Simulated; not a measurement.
# Ho2P2O8, PBE: a self-consistent calculation at fixed positions

Program: an electronic-structure code (development build), plane waves with its own PAW datasets. The cell is a known structure type with other elements put in, then strained and with its atoms displaced. It was generated, and needn't be a real material.

## Input

Lengths are in Å, energies in eV and positions fractional. Keys for the starting density, mixing and convergence are left out.

```yaml
crystal:
  lattice:
    - [-3.438434, 3.479142, 2.988015]
    - [3.411068, -3.457102, 2.931574]
    - [3.463305, 3.481973, -2.962836]
  atoms:
    - { symbol: Ho, position: [0.862879, 0.10577, 0.739856] }
    - { symbol: Ho, position: [0.130757, 0.887823, 0.261328] }
    - { symbol: P, position: [0.594301, 0.335887, 0.244453] }
    - { symbol: P, position: [0.386164, 0.627472, 0.778283] }
    - { symbol: O, position: [0.298119, 0.242964, 0.093943] }
    - { symbol: O, position: [0.192633, 0.637035, 0.914039] }
    - { symbol: O, position: [0.620486, 0.196333, 0.412756] }
    - { symbol: O, position: [0.208829, 0.276316, 0.565899] }
    - { symbol: O, position: [0.720909, 0.800693, 0.938402] }
    - { symbol: O, position: [0.799093, 0.700653, 0.431428] }
    - { symbol: O, position: [0.341098, 0.795223, 0.561724] }
    - { symbol: O, position: [0.778938, 0.308615, 0.079299] }
kpoints:
  mp_grid: { grid: [4, 4, 4], shift: [0.0, 0.0, 0.5] }
magnetization:
  spin_polarized: false
scf:
  occupations: { method: fermi_dirac }
  lower_state_search: "off"
hamiltonian:
  pseudopotentials: { kind: paw }
  xc: pbe
basis:
  ecutwfc: 420
```

## Result

- Free energy: -28695.5663 eV per cell, -2391.2972 eV per atom (its zero depends on the PAW datasets)
- Energy extrapolated to zero smearing: -28694.8232 eV per cell
- Valence electrons: 100
- k-points at the start of the run: 32
- Spin: not polarised

Electrons near each atom are the smooth valence density's integral over a sphere (radii in Å: Ho 1.40, P 1.39, O 0.95). The spheres may overlap, only waves up to 11 Å⁻¹ are summed, and the values aren't ionic charges.

| Atom | Electrons |
|---|---|
| Ho 1 | 18.98 |
| Ho 2 | 19.11 |
| P 3 | 10.23 |
| P 4 | 8.54 |
| O 5 | 6.03 |
| O 6 | 5.92 |
| O 7 | 6.07 |
| O 8 | 5.85 |
| O 9 | 5.93 |
| O 10 | 5.84 |
| O 11 | 5.71 |
| O 12 | 5.82 |

Long-wave Fourier components of the smooth valence density, as its integral over the cell times exp(-iG·r), in electrons:

| h k l | d, Å | Re | Im |
|---|---|---|---|
| 0 0 1 | 4.909 | -2.35 | -1.75 |
| 1 -1 0 | 4.873 | 0.22 | -0.30 |
| 1 0 0 | 4.526 | 14.2 | -0.30 |
| 1 0 -1 | 4.506 | 14.8 | 0.31 |
| 0 1 -1 | 4.493 | -12.5 | -0.42 |
| 0 1 0 | 4.465 | 19.5 | -1.20 |
| 1 -1 1 | 3.480 | -40.3 | 3.01 |
| 1 -1 -1 | 3.437 | 39.7 | 3.34 |
| 1 1 -1 | 2.960 | 2.49 | 2.60 |
| 1 0 1 | 2.759 | -9.63 | 2.80 |
| 2 -1 0 | 2.756 | -8.63 | 0.46 |
| 0 1 -2 | 2.753 | -3.85 | 2.03 |
| 1 0 -2 | 2.745 | -8.26 | 0.01 |
| 2 -1 -1 | 2.740 | 7.11 | 0.46 |

This state isn't known to be the ground state.
